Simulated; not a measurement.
# TeSn, LDA: a self-consistent calculation at fixed positions

Program: an electronic-structure code (development build), plane waves with its own PAW datasets. The cell matches entry 4031692 of the Crystallography Open Database, at 1.016 times its volume per atom.

## Input

Lengths are in Å, energies in eV and positions fractional. Keys for the starting density, mixing and convergence are left out.

```yaml
crystal:
  lattice:
    - [0.0, 3.177116, 3.177116]
    - [3.177116, 0.0, 3.177116]
    - [3.177116, 3.177116, 0.0]
  atoms:
    - { symbol: Te, position: [0.5, 0.5, 0.5] }
    - { symbol: Sn, position: [0.0, 0.0, 0.0] }
kpoints:
  mp_grid: { grid: [5, 5, 5], shift: [0.0, 0.0, 0.0] }
magnetization:
  spin_polarized: false
scf:
  occupations: { method: fermi_dirac }
  lower_state_search: "off"
hamiltonian:
  pseudopotentials: { kind: paw }
  xc: lda
basis:
  ecutwfc: 420
```

## Result

- Free energy: -12707.2545 eV per cell, -6353.6272 eV per atom (its zero depends on the PAW datasets)
- Energy extrapolated to zero smearing: -12707.2522 eV per cell
- Valence electrons: 30
- k-points at the start of the run: 10
- Spin: not polarised

Electrons near each atom are the smooth valence density's integral over a sphere (radii in Å: Te 1.40, Sn 1.40). The spheres may overlap, only waves up to 11 Å⁻¹ are summed, and the values aren't ionic charges.

| Atom | Electrons |
|---|---|
| Te 1 | 14.09 |
| Sn 2 | 12.06 |

Long-wave Fourier components of the smooth valence density, as its integral over the cell times exp(-iG·r), in electrons:

| h k l | d, Å | Re | Im |
|---|---|---|---|
| 0 0 1 | 3.669 | -1.55 | 0.00 |
| 0 1 0 | 3.669 | -1.55 | 0.00 |
| 1 0 0 | 3.669 | -1.55 | 0.00 |
| 1 1 1 | 3.669 | -1.55 | 0.00 |
| 0 1 1 | 3.177 | 18.3 | 0.00 |
| 1 0 1 | 3.177 | 18.3 | 0.00 |
| 1 1 0 | 3.177 | 18.3 | 0.00 |
| 1 2 1 | 2.247 | 13.0 | 0.00 |
| 2 1 1 | 2.247 | 13.0 | 0.00 |
| 0 1 -1 | 2.247 | 13.0 | 0.00 |
| 1 0 -1 | 2.247 | 13.0 | 0.00 |
| 1 1 2 | 2.247 | 13.0 | 0.00 |
| 1 -1 0 | 2.247 | 13.0 | 0.00 |
| 0 1 2 | 1.916 | -0.69 | 0.00 |

This state isn't known to be the ground state.
